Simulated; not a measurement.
# H2Sn2Ga2Ca2, r2SCAN: a self-consistent calculation at fixed positions

Program: an electronic-structure code (development build), plane waves with its own PAW datasets. The cell is a known structure type with other elements put in, at an estimated volume, with no exact symmetry. It was generated, and needn't be a real material.

## Input

Lengths are in Å, energies in eV and positions fractional. Keys for the starting density, mixing and convergence are left out.

```yaml
crystal:
  lattice:
    - [2.1517303, 3.79995223, -4.90272056]
    - [-2.15362397, 3.76329371, -0.02885924]
    - [2.28374909, 3.80066897, 4.96153511]
  atoms:
    - { symbol: H, position: [0.348829, 0.676281, 0.313871] }
    - { symbol: H, position: [0.853167, 0.675154, 0.817763] }
    - { symbol: Sn, position: [0.447251, 0.32834, 0.896769] }
    - { symbol: Sn, position: [0.948392, 0.336946, 0.393112] }
    - { symbol: Ga, position: [0.025486, 0.659192, 0.639298] }
    - { symbol: Ga, position: [0.53007, 0.662342, 0.153309] }
    - { symbol: Ca, position: [0.001563, 0.996327, 0.000786] }
    - { symbol: Ca, position: [0.502133, 0.999942, 0.510635] }
kpoints:
  mp_grid: { grid: [3, 5, 3], shift: [0.5, 0.5, 0.5] }
magnetization:
  spin_polarized: false
scf:
  occupations: { method: methfessel_paxton, width: 0.27 }
  lower_state_search: "off"
hamiltonian:
  pseudopotentials: { kind: paw }
  xc: r2scan
basis:
  ecutwfc: 500
```

## Result

- Free energy: -23336.7387 eV per cell, -2917.0923 eV per atom (its zero depends on the PAW datasets)
- Energy extrapolated to zero smearing: -23336.7391 eV per cell
- Valence electrons: 76
- k-points at the start of the run: 23
- Spin: not polarised

Electrons near each atom are the smooth valence density's integral over a sphere (radii in Å: H 0.66, Sn 1.40, Ga 1.40, Ca 1.40). The spheres may overlap, only waves up to 11 Å⁻¹ are summed, and the values aren't ionic charges.

| Atom | Electrons |
|---|---|
| H 1 | 0.67 |
| H 2 | 0.66 |
| Sn 3 | 12.41 |
| Sn 4 | 12.44 |
| Ga 5 | 12.24 |
| Ga 6 | 12.26 |
| Ca 7 | 8.36 |
| Ca 8 | 8.36 |

Long-wave Fourier components of the smooth valence density, as its integral over the cell times exp(-iG·r), in electrons:

| h k l | d, Å | Re | Im |
|---|---|---|---|
| 0 0 1 | 6.100 | -0.59 | -0.33 |
| 1 0 0 | 5.965 | 0.10 | 0.27 |
| 1 0 -1 | 4.931 | -20.6 | -7.79 |
| 1 1 0 | 3.989 | -1.07 | 0.13 |
| 0 1 1 | 3.949 | 1.36 | 0.24 |
| 1 0 1 | 3.812 | -7.92 | 2.44 |
| 1 1 1 | 3.781 | -7.02 | -1.82 |
| 0 1 0 | 3.756 | -8.16 | 1.85 |
| 0 0 2 | 3.050 | 9.44 | -1.29 |
| 1 0 -2 | 3.044 | 1.05 | -0.79 |
| 1 1 -1 | 3.022 | 40.8 | 7.73 |
| 2 1 0 | 3.001 | 8.41 | 0.46 |
| 0 1 2 | 3.000 | 39.7 | -8.04 |
| 2 0 -1 | 2.993 | -0.14 | 0.21 |

This state isn't known to be the ground state.
